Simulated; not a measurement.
# Cs2PbCl6, a composed functional: a self-consistent calculation at fixed positions

Program: an electronic-structure code (development build), plane waves with its own PAW datasets. The cell matches entry 1010180 of the Crystallography Open Database, at 1.036 times its volume per atom.

## Input

Lengths are in Å, energies in eV and positions fractional. Keys for the starting density, mixing and convergence are left out.

```yaml
crystal:
  lattice:
    - [0.0, 5.269874, 5.269874]
    - [5.269874, 0.0, 5.269874]
    - [5.269874, 5.269874, 0.0]
  atoms:
    - { symbol: Cs, position: [0.25, 0.25, 0.25] }
    - { symbol: Cs, position: [0.75, 0.75, 0.75] }
    - { symbol: Pb, position: [0.0, 0.0, 0.0] }
    - { symbol: Cl, position: [0.76, 0.24, 0.24] }
    - { symbol: Cl, position: [0.24, 0.76, 0.24] }
    - { symbol: Cl, position: [0.24, 0.76, 0.76] }
    - { symbol: Cl, position: [0.76, 0.24, 0.76] }
    - { symbol: Cl, position: [0.24, 0.24, 0.76] }
    - { symbol: Cl, position: [0.76, 0.76, 0.24] }
kpoints:
  mp_grid: { grid: [2, 2, 2], shift: [0, 0, 0] }
magnetization:
  spin_polarized: false
scf:
  occupations: { method: fermi_dirac }
hamiltonian:
  pseudopotentials: { kind: paw }
  xc: { exchange: pbesol, correlation: pbesol, exx: { coeff: 0.112 } }
basis:
  ecutwfc: 420
```

## Result

The hybrid ran on the mesh above. Its free energy and density were then corrected to a 3×3×3 mesh, by adding the change that a PBEsol run showed between the two meshes.

- Free energy: -29364.4546 eV per cell, -3262.7172 eV per atom (its zero depends on the PAW datasets)
- Valence electrons: 74
- k-points at the start of the run: 3
- Spin: not polarised

Electrons near each atom are the smooth valence density's integral over a sphere (radii in Å: Cs 1.40, Pb 1.40, Cl 1.28). The spheres may overlap, only waves up to 11 Å⁻¹ are summed, and the values aren't ionic charges.

| Atom | Electrons |
|---|---|
| Cs 1 | 6.67 |
| Cs 2 | 6.67 |
| Pb 3 | 11.98 |
| Cl 4 | 6.18 |
| Cl 5 | 6.18 |
| Cl 6 | 6.18 |
| Cl 7 | 6.18 |
| Cl 8 | 6.18 |
| Cl 9 | 6.18 |

Long-wave Fourier components of the smooth valence density, as its integral over the cell times exp(-iG·r), in electrons:

| h k l | d, Å | Re | Im |
|---|---|---|---|
| 0 0 1 | 6.085 | 13.8 | 0.00 |
| 0 1 0 | 6.085 | 13.8 | 0.00 |
| 1 0 0 | 6.085 | 13.8 | 0.00 |
| 1 1 1 | 6.085 | 13.8 | 0.00 |
| 0 1 1 | 5.270 | 10.2 | 0.00 |
| 1 0 1 | 5.270 | 10.2 | 0.00 |
| 1 1 0 | 5.270 | 10.2 | 0.00 |
| 0 1 -1 | 3.726 | 8.48 | 0.00 |
| 1 0 -1 | 3.726 | 8.48 | 0.00 |
| 1 1 2 | 3.726 | 8.48 | 0.00 |
| 1 2 1 | 3.726 | 8.48 | 0.00 |
| 1 -1 0 | 3.726 | 8.48 | 0.00 |
| 2 1 1 | 3.726 | 8.48 | 0.00 |
| 0 1 2 | 3.178 | 7.31 | 0.00 |

This state isn't known to be the ground state.
